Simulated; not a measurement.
# Mn6Si6Hf, PBE: a self-consistent calculation at fixed positions

Program: an electronic-structure code (development build), plane waves with its own PAW datasets. The cell is a known structure type with other elements put in, then strained and with its atoms displaced. It was generated, and needn't be a real material.

## Input

Lengths are in Å, energies in eV and positions fractional. Keys for the starting density, mixing and convergence are left out.

```yaml
crystal:
  lattice:
    - [2.558487, 4.449883, -0.000795]
    - [-2.541018, 4.439796, -0.009126]
    - [0.01313, -0.009027, 8.070252]
  atoms:
    - { symbol: Mn, position: [0.511373, 0.499417, 0.240564] }
    - { symbol: Mn, position: [0.485777, 0.014317, 0.26255] }
    - { symbol: Mn, position: [0.008688, 0.499351, 0.251738] }
    - { symbol: Mn, position: [0.029192, 0.538046, 0.731212] }
    - { symbol: Mn, position: [0.514553, 0.993581, 0.733006] }
    - { symbol: Mn, position: [0.475914, 0.499536, 0.765053] }
    - { symbol: Si, position: [0.3137, 0.352286, 0.498052] }
    - { symbol: Si, position: [0.675469, 0.670446, 0.482427] }
    - { symbol: Hf, position: [0.034471, 0.982563, 0.505239] }
    - { symbol: Si, position: [0.972585, 0.039986, 0.169001] }
    - { symbol: Si, position: [0.973806, 0.020809, 0.844901] }
    - { symbol: Si, position: [0.339158, 0.360485, 0.027049] }
    - { symbol: Si, position: [0.683603, 0.67081, 0.993562] }
kpoints:
  mp_grid: { grid: [4, 4, 3], shift: [0.0, 0.0, 0.5] }
magnetization:
  spin_polarized: false
scf:
  occupations: { method: fermi_dirac }
  lower_state_search: "off"
hamiltonian:
  pseudopotentials: { kind: paw }
  xc: pbe
basis:
  ecutwfc: 420
```

## Result

- Free energy: -42932.1731 eV per cell, -3302.4749 eV per atom (its zero depends on the PAW datasets)
- Energy extrapolated to zero smearing: -42931.8578 eV per cell
- Valence electrons: 140
- k-points at the start of the run: 26
- Spin: not polarised

Electrons near each atom are the smooth valence density's integral over a sphere (radii in Å: Mn 1.40, Si 1.40, Hf 1.40). The spheres may overlap, only waves up to 11 Å⁻¹ are summed, and the values aren't ionic charges.

| Atom | Electrons |
|---|---|
| Mn 1 | 15.09 |
| Mn 2 | 14.98 |
| Mn 3 | 15.08 |
| Mn 4 | 15.03 |
| Mn 5 | 14.80 |
| Mn 6 | 14.93 |
| Si 7 | 3.82 |
| Si 8 | 3.71 |
| Hf 9 | 23.92 |
| Si 10 | 3.40 |
| Si 11 | 3.34 |
| Si 12 | 3.62 |
| Si 13 | 3.35 |

Long-wave Fourier components of the smooth valence density, as its integral over the cell times exp(-iG·r), in electrons:

| h k l | d, Å | Re | Im |
|---|---|---|---|
| 0 0 1 | 8.070 | -23.1 | -0.39 |
| 1 1 0 | 4.445 | -3.09 | 5.62 |
| 1 0 0 | 4.431 | -3.97 | -7.71 |
| 0 1 0 | 4.416 | -4.31 | 4.10 |
| 0 0 2 | 4.035 | -45.4 | -3.64 |
| 1 1 -1 | 3.897 | -4.68 | -0.01 |
| 1 1 1 | 3.890 | -19.5 | 3.54 |
| 1 0 1 | 3.887 | -16.9 | 5.71 |
| 1 0 -1 | 3.881 | -20.9 | 4.24 |
| 0 1 -1 | 3.880 | -15.7 | -4.22 |
| 0 1 1 | 3.867 | -25.4 | -1.42 |
| 1 1 -2 | 2.991 | 32.7 | -9.92 |
| 1 0 2 | 2.986 | 34.0 | -3.97 |
| 0 1 -2 | 2.985 | 34.1 | 0.67 |

This state isn't known to be the ground state.
